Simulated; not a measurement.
# SrZrO3RbBH4, PBE: a self-consistent calculation at fixed positions

Program: an electronic-structure code (development build), plane waves with its own PAW datasets. The cell is a stack of two films. It was generated, and needn't be a real material.

## Input

Lengths are in Å, energies in eV and positions fractional. Keys for the starting density, mixing and convergence are left out.

```yaml
crystal:
  lattice:
    - [4.013523, 0.13289, 0.051211]
    - [-0.136224, -4.027066, 0.104389]
    - [0.109037, -0.216821, 8.862166]
  atoms:
    - { symbol: Sr, position: [0.447378, 0.963713, 0.395137] }
    - { symbol: Zr, position: [0.931551, 0.470343, 0.136141] }
    - { symbol: O, position: [0.930252, 0.464576, 0.392668] }
    - { symbol: O, position: [0.952891, 0.976922, 0.134559] }
    - { symbol: O, position: [0.436969, 0.458057, 0.139559] }
    - { symbol: Rb, position: [0.753621, 0.328083, 0.788953] }
    - { symbol: B, position: [0.233947, 0.827865, 0.579736] }
    - { symbol: H, position: [0.265931, 0.008918, 0.890492] }
    - { symbol: H, position: [0.255691, 0.999158, 0.682267] }
    - { symbol: H, position: [0.99258, 0.654245, 0.579626] }
    - { symbol: H, position: [0.486776, 0.657944, 0.575784] }
kpoints:
  mp_grid: { grid: [5, 5, 2], shift: [0.5, 0.0, 0.0] }
magnetization:
  spin_polarized: false
scf:
  occupations: { method: methfessel_paxton, width: 0.0288 }
  lower_state_search: "off"
hamiltonian:
  pseudopotentials: { kind: paw }
  xc: pbe
basis:
  ecutwfc: 420
```

## Result

- Free energy: -12916.9874 eV per cell, -1174.2716 eV per atom (its zero depends on the PAW datasets)
- Energy extrapolated to zero smearing: -12916.9874 eV per cell
- Valence electrons: 56
- k-points at the start of the run: 26
- Spin: not polarised

Electrons near each atom are the smooth valence density's integral over a sphere (radii in Å: Sr 1.40, Zr 1.40, O 0.95, Rb 1.40, B 1.15, H 0.66). The spheres may overlap, only waves up to 11 Å⁻¹ are summed, and the values aren't ionic charges.

| Atom | Electrons |
|---|---|
| Sr 1 | 8.34 |
| Zr 2 | 10.53 |
| O 3 | 5.55 |
| O 4 | 5.73 |
| O 5 | 5.75 |
| Rb 6 | 7.52 |
| B 7 | 3.74 |
| H 8 | 0.57 |
| H 9 | 0.79 |
| H 10 | 0.82 |
| H 11 | 0.79 |

Long-wave Fourier components of the smooth valence density, as its integral over the cell times exp(-iG·r), in electrons:

| h k l | d, Å | Re | Im |
|---|---|---|---|
| 0 0 1 | 8.851 | 1.38 | -14.8 |
| 0 0 2 | 4.426 | -3.58 | -7.31 |
| 0 1 0 | 4.016 | -7.32 | -3.68 |
| 1 0 0 | 4.006 | 6.18 | 4.70 |
| 0 1 1 | 3.731 | -3.44 | -1.17 |
| 1 0 1 | 3.688 | 4.15 | -0.35 |
| 1 0 -1 | 3.612 | 5.44 | 8.19 |
| 0 1 -1 | 3.588 | -6.48 | -8.87 |
| 0 1 2 | 3.054 | 4.96 | 10.1 |
| 1 0 2 | 3.011 | -2.27 | -10.2 |
| 0 0 3 | 2.950 | -11.5 | -16.0 |
| 1 -1 0 | 2.938 | -10.4 | -5.48 |
| 1 0 -2 | 2.930 | 0.60 | 1.42 |
| 0 1 -2 | 2.901 | 0.36 | 0.02 |

This state isn't known to be the ground state.
